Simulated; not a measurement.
# Cl4, PBE: a self-consistent calculation at fixed positions

Program: an electronic-structure code (development build), plane waves with its own PAW datasets. The cell is disordered. It was generated, and needn't be a real material.

## Input

Lengths are in Å, energies in eV and positions fractional. Keys for the starting density, mixing and convergence are left out.

```yaml
crystal:
  lattice:
    - [4.254383, -0.015669, -0.804926]
    - [0.268198, 4.719837, 0.157662]
    - [-0.128634, -0.507228, 5.141276]
  atoms:
    - { symbol: Cl, position: [0.140311, 0.217179, 0.79611] }
    - { symbol: Cl, position: [0.162903, 0.55636, 0.329365] }
    - { symbol: Cl, position: [0.585986, 0.040883, 0.290513] }
    - { symbol: Cl, position: [0.707543, 0.73212, 0.793078] }
kpoints:
  mp_grid: { grid: [4, 4, 4], shift: [0.5, 0.0, 0.5] }
magnetization:
  spin_polarized: false
scf:
  occupations: { method: gaussian, width: 0.0184 }
  lower_state_search: "off"
hamiltonian:
  pseudopotentials: { kind: paw }
  xc: pbe
basis:
  ecutwfc: 420
```

## Result

- Free energy: -4314.5427 eV per cell, -1078.6357 eV per atom (its zero depends on the PAW datasets)
- Energy extrapolated to zero smearing: -4314.5418 eV per cell
- Valence electrons: 28
- k-points at the start of the run: 32
- Spin: not polarised

Electrons near each atom are the smooth valence density's integral over a sphere (radii in Å: Cl 1.28). The spheres may overlap, only waves up to 11 Å⁻¹ are summed, and the values aren't ionic charges.

| Atom | Electrons |
|---|---|
| Cl 1 | 5.85 |
| Cl 2 | 5.85 |
| Cl 3 | 5.84 |
| Cl 4 | 5.84 |

Long-wave Fourier components of the smooth valence density, as its integral over the cell times exp(-iG·r), in electrons:

| h k l | d, Å | Re | Im |
|---|---|---|---|
| 0 0 1 | 5.045 | -0.95 | 0.41 |
| 0 1 0 | 4.717 | 0.62 | 0.55 |
| 1 0 0 | 4.232 | 0.17 | -0.72 |
| 1 0 -1 | 3.633 | 2.20 | -1.73 |
| 0 1 -1 | 3.550 | 0.79 | -0.41 |
| 0 1 1 | 3.350 | 1.04 | -0.55 |
| 1 1 0 | 3.203 | -8.98 | 2.01 |
| 1 -1 0 | 3.100 | 0.46 | 5.38 |
| 1 1 -1 | 2.981 | -9.40 | -1.08 |
| 1 0 1 | 2.955 | -1.20 | 3.47 |
| 1 -1 -1 | 2.786 | 2.74 | -10.9 |
| 0 0 2 | 2.523 | -7.89 | 6.06 |
| 1 -1 1 | 2.517 | 3.42 | 8.14 |
| 1 1 1 | 2.492 | 6.10 | -3.97 |

This state isn't known to be the ground state.
